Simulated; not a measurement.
# SrN2C, PBEsol: a self-consistent calculation at fixed positions

Program: an electronic-structure code (development build), plane waves with its own PAW datasets. The cell is strained, with displaced atoms. It was generated, and needn't be a real material.

## Input

Lengths are in Å, energies in eV and positions fractional. Keys for the starting density, mixing and convergence are left out.

```yaml
crystal:
  lattice:
    - [2.017017, 3.441021, 0.031091]
    - [-2.002281, 3.432514, 0.009245]
    - [-1.979651, 1.170693, 5.034542]
  atoms:
    - { symbol: Sr, position: [0.503784, 0.975549, 0.50814] }
    - { symbol: "N", position: [0.083474, 0.844992, 0.235781] }
    - { symbol: "N", position: [0.922756, 0.173407, 0.755484] }
    - { symbol: C, position: [0.98953, 0.9903, 0.008897] }
kpoints:
  mp_grid: { grid: [5, 6, 4], shift: [0.0, 0.0, 0.5] }
magnetization:
  spin_polarized: false
scf:
  occupations: { method: methfessel_paxton, width: 0.0231 }
  lower_state_search: "off"
hamiltonian:
  pseudopotentials: { kind: paw }
  xc: pbesol
basis:
  ecutwfc: 420
```

## Result

- Free energy: -4498.9279 eV per cell, -1124.7320 eV per atom (its zero depends on the PAW datasets)
- Energy extrapolated to zero smearing: -4498.9279 eV per cell
- Valence electrons: 24
- k-points at the start of the run: 60
- Spin: not polarised

Electrons near each atom are the smooth valence density's integral over a sphere (radii in Å: Sr 1.40, N 1.02, C 1.06). The spheres may overlap, only waves up to 11 Å⁻¹ are summed, and the values aren't ionic charges.

| Atom | Electrons |
|---|---|
| Sr 1 | 8.05 |
| N 2 | 5.49 |
| N 3 | 5.22 |
| C 4 | 5.38 |

Long-wave Fourier components of the smooth valence density, as the integral over the cell of the density times exp(-iG·r), in electrons:

| h k l | d, Å | Re | Im |
|---|---|---|---|
| 0 0 1 | 5.038 | -3.59 | 0.28 |
| 1 0 0 | 3.399 | 3.83 | 0.14 |
| 0 1 1 | 3.373 | 3.94 | -0.75 |
| 1 1 0 | 3.343 | 3.73 | -0.88 |
| 0 1 0 | 3.152 | 10.8 | 0.67 |
| 1 1 1 | 3.142 | 11.2 | 0.32 |
| 1 0 -1 | 3.140 | 11.0 | 0.22 |
| 1 0 1 | 2.578 | 2.97 | -0.33 |
| 0 1 2 | 2.549 | 3.07 | 0.07 |
| 1 1 -1 | 2.528 | 2.68 | 1.28 |
| 0 0 2 | 2.519 | -0.52 | -0.93 |
| 1 1 2 | 2.283 | -5.81 | -0.05 |
| 0 1 -1 | 2.281 | -5.90 | -0.03 |
| 1 0 -2 | 2.264 | -5.82 | 0.38 |

This state isn't known to be the ground state.
